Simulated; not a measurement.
# Ho2CuSi2, a composed functional +U: a self-consistent calculation at fixed positions

Program: an electronic-structure code (development build), plane waves with its own PAW datasets. The cell is a known structure type with other elements put in, at an estimated volume. It was generated, and needn't be a real material.

## Input

Lengths are in Å, energies in eV and positions fractional. Keys for the starting density, mixing and convergence are left out.

```yaml
crystal:
  lattice:
    - [0.0, 0.0, 4.01041874]
    - [4.27665039, -2.85774727, 2.00520937]
    - [4.27665039, 2.85774727, -2.00520937]
  atoms:
    - { symbol: Ho, position: [0.5, 0.71231, 0.71231] }
    - { symbol: Ho, position: [0.5, 0.28769, 0.28769] }
    - { symbol: Cu, position: [0.0, 0.0, 0.0] }
    - { symbol: Si, position: [0.7896, 0.7104, 0.2896] }
    - { symbol: Si, position: [0.2104, 0.2896, 0.7104] }
kpoints:
  mp_grid: { grid: [6, 4, 4], shift: [0.0, 0.0, 0.0] }
magnetization:
  spin_polarized: false
scf:
  occupations: { method: gaussian, width: 0.022 }
hamiltonian:
  pseudopotentials: { kind: paw }
  xc: { exchange: rpw86, correlation: pbe }
  hubbard:
    projectors: all-electron-ortho-atomic
    sites:
      - { species: Cu, l: d, u_eff: 2.18 }
      - { species: Ho, l: f, u_eff: 4.96 }
basis:
  ecutwfc: 420
```

## Result

- Free energy: -30713.0121 eV per cell, -6142.6024 eV per atom (its zero depends on the PAW datasets)
- Energy extrapolated to zero smearing: -30713.0105 eV per cell
- Valence electrons: 69
- k-points at the start of the run: 52 (the crystal's symmetry wasn't imposed)
- Spin: not polarised

Electrons near each atom are the smooth valence density's integral over a sphere (radii in Å: Ho 1.40, Cu 1.40, Si 1.40). The spheres may overlap, only waves up to 11 Å⁻¹ are summed, and the values aren't ionic charges.

| Atom | Electrons |
|---|---|
| Ho 1 | 18.94 |
| Ho 2 | 18.94 |
| Cu 3 | 18.51 |
| Si 4 | 3.50 |
| Si 5 | 3.50 |

Eigenvalues of the Hubbard occupation matrices (for one spin):

- Ho 1 4f: 0.01 0.22 1.00 1.00 1.00 1.00 1.00
- Ho 2 4f: 0.01 0.22 1.00 1.00 1.00 1.00 1.00
- Cu 3 3d: 0.96 0.97 0.98 0.98 0.98

Long-wave Fourier components of the smooth valence density, as its integral over the cell times exp(-iG·r), in electrons:

| h k l | d, Å | Re | Im |
|---|---|---|---|
| 0 0 1 | 4.752 | 7.66 | 0.00 |
| 0 1 0 | 4.752 | 7.65 | 0.00 |
| 0 1 1 | 4.277 | -8.26 | 0.00 |
| 1 0 -1 | 3.631 | 19.3 | 0.00 |
| 1 1 0 | 3.631 | 19.4 | 0.00 |
| 1 0 0 | 3.283 | -12.8 | 0.00 |
| 1 1 -1 | 3.283 | -12.7 | 0.00 |
| 0 1 -1 | 2.858 | 38.5 | 0.00 |
| 1 0 -2 | 2.604 | 35.6 | 0.00 |
| 1 1 1 | 2.604 | 35.5 | 0.00 |
| 1 2 0 | 2.604 | 35.5 | 0.00 |
| 1 -1 -1 | 2.604 | 35.5 | 0.00 |
| 0 1 2 | 2.551 | 28.7 | 0.00 |
| 0 2 1 | 2.551 | 28.7 | 0.00 |

This state isn't known to be the ground state.
